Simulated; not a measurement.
# AsBO4, PBE: a self-consistent calculation at fixed positions

Program: an electronic-structure code (development build), plane waves with its own PAW datasets. The cell is disordered. It was generated, and needn't be a real material.

## Input

Lengths are in Å, energies in eV and positions fractional. Keys for the starting density, mixing and convergence are left out.

```yaml
crystal:
  lattice:
    - [4.477066, 0.186658, -0.991345]
    - [0.234169, 4.341301, -0.011138]
    - [0.400189, -0.014759, 3.843405]
  atoms:
    - { symbol: As, position: [0.488203, 0.135808, 0.136943] }
    - { symbol: B, position: [0.262279, 0.760054, 0.657992] }
    - { symbol: O, position: [0.103771, 0.285833, 0.561179] }
    - { symbol: O, position: [0.957439, 0.588299, 0.109628] }
    - { symbol: O, position: [0.782944, 0.891276, 0.674829] }
    - { symbol: O, position: [0.670836, 0.434633, 0.658919] }
kpoints:
  mp_grid: { grid: [4, 4, 5], shift: [0.5, 0.0, 0.5] }
magnetization:
  spin_polarized: false
scf:
  occupations: { method: fermi_dirac }
  lower_state_search: "off"
hamiltonian:
  pseudopotentials: { kind: paw }
  xc: pbe
basis:
  ecutwfc: 420
```

## Result

- Free energy: -7262.9444 eV per cell, -1210.4907 eV per atom (its zero depends on the PAW datasets)
- Energy extrapolated to zero smearing: -7262.8604 eV per cell
- Valence electrons: 42
- k-points at the start of the run: 40
- Spin: not polarised

Electrons near each atom are the smooth valence density's integral over a sphere (radii in Å: As 1.40, B 1.15, O 0.95). The spheres may overlap, only waves up to 11 Å⁻¹ are summed, and the values aren't ionic charges.

| Atom | Electrons |
|---|---|
| As 1 | 13.23 |
| B 2 | 1.85 |
| O 3 | 5.24 |
| O 4 | 5.19 |
| O 5 | 5.25 |
| O 6 | 5.23 |

Long-wave Fourier components of the smooth valence density, as its integral over the cell times exp(-iG·r), in electrons:

| h k l | d, Å | Re | Im |
|---|---|---|---|
| 1 0 0 | 4.539 | -4.36 | 5.11 |
| 0 1 0 | 4.328 | 1.67 | -8.23 |
| 0 0 1 | 3.839 | 0.83 | 0.01 |
| 1 1 0 | 3.291 | -12.5 | 6.70 |
| 1 0 -1 | 3.112 | -0.80 | -5.65 |
| 1 -1 0 | 2.995 | -4.34 | -8.63 |
| 0 1 1 | 2.886 | -1.49 | -3.10 |
| 0 1 -1 | 2.858 | 6.96 | 3.03 |
| 1 0 1 | 2.779 | -9.91 | 4.12 |
| 1 1 -1 | 2.597 | -10.9 | -0.71 |
| 1 -1 -1 | 2.462 | -0.67 | -16.9 |
| 1 1 1 | 2.410 | -0.02 | 13.7 |
| 1 -1 1 | 2.272 | -14.2 | -0.39 |
| 2 0 0 | 2.270 | 6.31 | -1.77 |

This state isn't known to be the ground state.
